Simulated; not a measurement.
# BaTiO3, PBE +U: a self-consistent calculation at fixed positions

Program: an electronic-structure code (development build), plane waves with its own PAW datasets. The cell is a slab in vacuum. It was generated, and needn't be a real material.

## Input

Lengths are in Å, energies in eV and positions fractional. Keys for the starting density, mixing and convergence are left out.

```yaml
crystal:
  lattice:
    - [3.994484, 0.0, 0.0]
    - [0.149154, 4.072328, 0.0]
    - [0.0, 0.0, 12.857445]
  atoms:
    - { symbol: Ba, position: [0.998914, 0.976607, 0.080162] }
    - { symbol: Ti, position: [0.507125, 0.478398, 0.21883] }
    - { symbol: O, position: [0.980365, 0.484013, 0.222011] }
    - { symbol: O, position: [0.518566, 0.484482, 0.073742] }
    - { symbol: O, position: [0.508422, 0.985703, 0.226512] }
kpoints:
  mp_grid: { grid: [5, 5, 1], shift: [0.5, 0.5, 0.0] }
magnetization:
  spin_polarized: true
scf:
  occupations: { method: fermi_dirac }
hamiltonian:
  pseudopotentials: { kind: paw }
  xc: pbe
  hubbard:
    projectors: atomic
    sites: [{ species: Ti, l: d, u: 3.97, j: 0.56 }]
basis:
  ecutwfc: 420
```

## Result

- Free energy: -10154.1275 eV per cell, -2030.8255 eV per atom (its zero depends on the PAW datasets)
- Energy extrapolated to zero smearing: -10154.1275 eV per cell
- Valence electrons: 40
- k-points at the start of the run: 13
- Spin: collinear, with every site's spin moment under 0.01 μB

Electrons near each atom are the smooth valence density's integral over a sphere (radii in Å: Ba 1.40, Ti 1.40, O 0.95). The spheres may overlap, only waves up to 11 Å⁻¹ are summed, and the values aren't ionic charges.

| Atom | Electrons |
|---|---|
| Ba 1 | 7.41 |
| Ti 2 | 11.57 |
| O 3 | 5.69 |
| O 4 | 5.64 |
| O 5 | 5.65 |

Eigenvalues of the Hubbard occupation matrices (spin up; spin down):

- Ti 2 3d: 0.28 0.29 0.30 0.42 0.47; 0.28 0.29 0.30 0.42 0.47

Long-wave Fourier components of the smooth valence density, as its integral over the cell times exp(-iG·r), in electrons:

| h k l | d, Å | Re | Im |
|---|---|---|---|
| 0 0 1 | 12.857 | 17.6 | -30.3 |
| 0 0 2 | 6.429 | -13.0 | -18.8 |
| 0 0 3 | 4.286 | -8.60 | 5.83 |
| 0 1 0 | 4.072 | -8.45 | -0.96 |
| 1 0 0 | 3.992 | -8.49 | 1.98 |
| 0 1 1 | 3.882 | -3.16 | 7.83 |
| 0 1 -1 | 3.882 | -1.10 | -7.96 |
| 1 0 1 | 3.812 | -0.28 | 8.77 |
| 1 0 -1 | 3.812 | -3.41 | -7.20 |
| 0 1 2 | 3.440 | 6.00 | 4.68 |
| 0 1 -2 | 3.440 | 6.61 | -2.54 |
| 1 0 2 | 3.391 | 7.42 | 2.30 |
| 1 0 -2 | 3.391 | 5.64 | -3.89 |
| 0 0 4 | 3.214 | 9.93 | 2.87 |

This state isn't known to be the ground state.
